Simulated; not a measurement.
# Si4Pt4La2, r2SCAN: a self-consistent calculation at fixed positions

Program: an electronic-structure code (development build), plane waves with its own PAW datasets. The cell is strained, with displaced atoms. It was generated, and needn't be a real material.

## Input

Lengths are in Å, energies in eV and positions fractional. Keys for the starting density, mixing and convergence are left out.

```yaml
crystal:
  lattice:
    - [-2.238723, 6.305187, 4.821895]
    - [4.251418, -0.089495, 0.01852]
    - [2.059733, 2.022447, -4.796222]
  atoms:
    - { symbol: Si, position: [0.189577, 0.387883, 0.510853] }
    - { symbol: Si, position: [0.685132, 0.329905, 0.934604] }
    - { symbol: Si, position: [0.319452, 0.608193, 0.079593] }
    - { symbol: Si, position: [0.827783, 0.581642, 0.54737] }
    - { symbol: Pt, position: [0.366411, 0.326642, 0.843796] }
    - { symbol: Pt, position: [0.858764, 0.221042, 0.370028] }
    - { symbol: Pt, position: [0.107281, 0.732659, 0.594288] }
    - { symbol: Pt, position: [0.639438, 0.802977, 0.132898] }
    - { symbol: La, position: [0.997175, 0.047918, 0.973139] }
    - { symbol: La, position: [0.487267, 0.996097, 0.527541] }
kpoints:
  mp_grid: { grid: [3, 5, 4], shift: [0.5, 0.5, 0.5] }
magnetization:
  spin_polarized: false
scf:
  occupations: { method: fermi_dirac }
  lower_state_search: "off"
hamiltonian:
  pseudopotentials: { kind: paw }
  xc: r2scan
basis:
  ecutwfc: 500
```

## Result

- Free energy: -65237.6092 eV per cell, -6523.7609 eV per atom (its zero depends on the PAW datasets)
- Energy extrapolated to zero smearing: -65237.5446 eV per cell
- Valence electrons: 110
- k-points at the start of the run: 30
- Spin: not polarised

Electrons near each atom are the smooth valence density's integral over a sphere (radii in Å: Si 1.40, Pt 1.40, La 1.40). The spheres may overlap, only waves up to 11 Å⁻¹ are summed, and the values aren't ionic charges.

| Atom | Electrons |
|---|---|
| Si 1 | 5.49 |
| Si 2 | 4.28 |
| Si 3 | 3.72 |
| Si 4 | 4.49 |
| Pt 5 | 17.76 |
| Pt 6 | 17.54 |
| Pt 7 | 17.73 |
| Pt 8 | 17.57 |
| La 9 | 8.33 |
| La 10 | 8.35 |

Long-wave Fourier components of the smooth valence density, as its integral over the cell times exp(-iG·r), in electrons:

| h k l | d, Å | Re | Im |
|---|---|---|---|
| 1 0 0 | 7.656 | 1.82 | 2.22 |
| 0 0 1 | 5.065 | -4.72 | 2.09 |
| 1 0 -1 | 4.812 | -45.7 | 3.39 |
| 0 1 0 | 3.899 | 4.99 | -1.46 |
| 1 -1 -1 | 3.874 | 9.00 | 2.69 |
| 2 0 0 | 3.828 | 2.87 | 1.63 |
| 1 0 1 | 3.810 | 9.42 | 0.96 |
| 1 -1 0 | 3.780 | 0.47 | 10.3 |
| 0 1 1 | 3.645 | 3.11 | -10.9 |
| 2 0 -1 | 3.502 | 0.52 | -5.77 |
| 2 -1 -1 | 3.294 | -0.36 | -7.12 |
| 1 1 0 | 3.233 | 1.48 | 9.69 |
| 2 -1 0 | 3.038 | -29.9 | -8.57 |
| 1 1 1 | 2.911 | -28.5 | -1.02 |

This state isn't known to be the ground state.
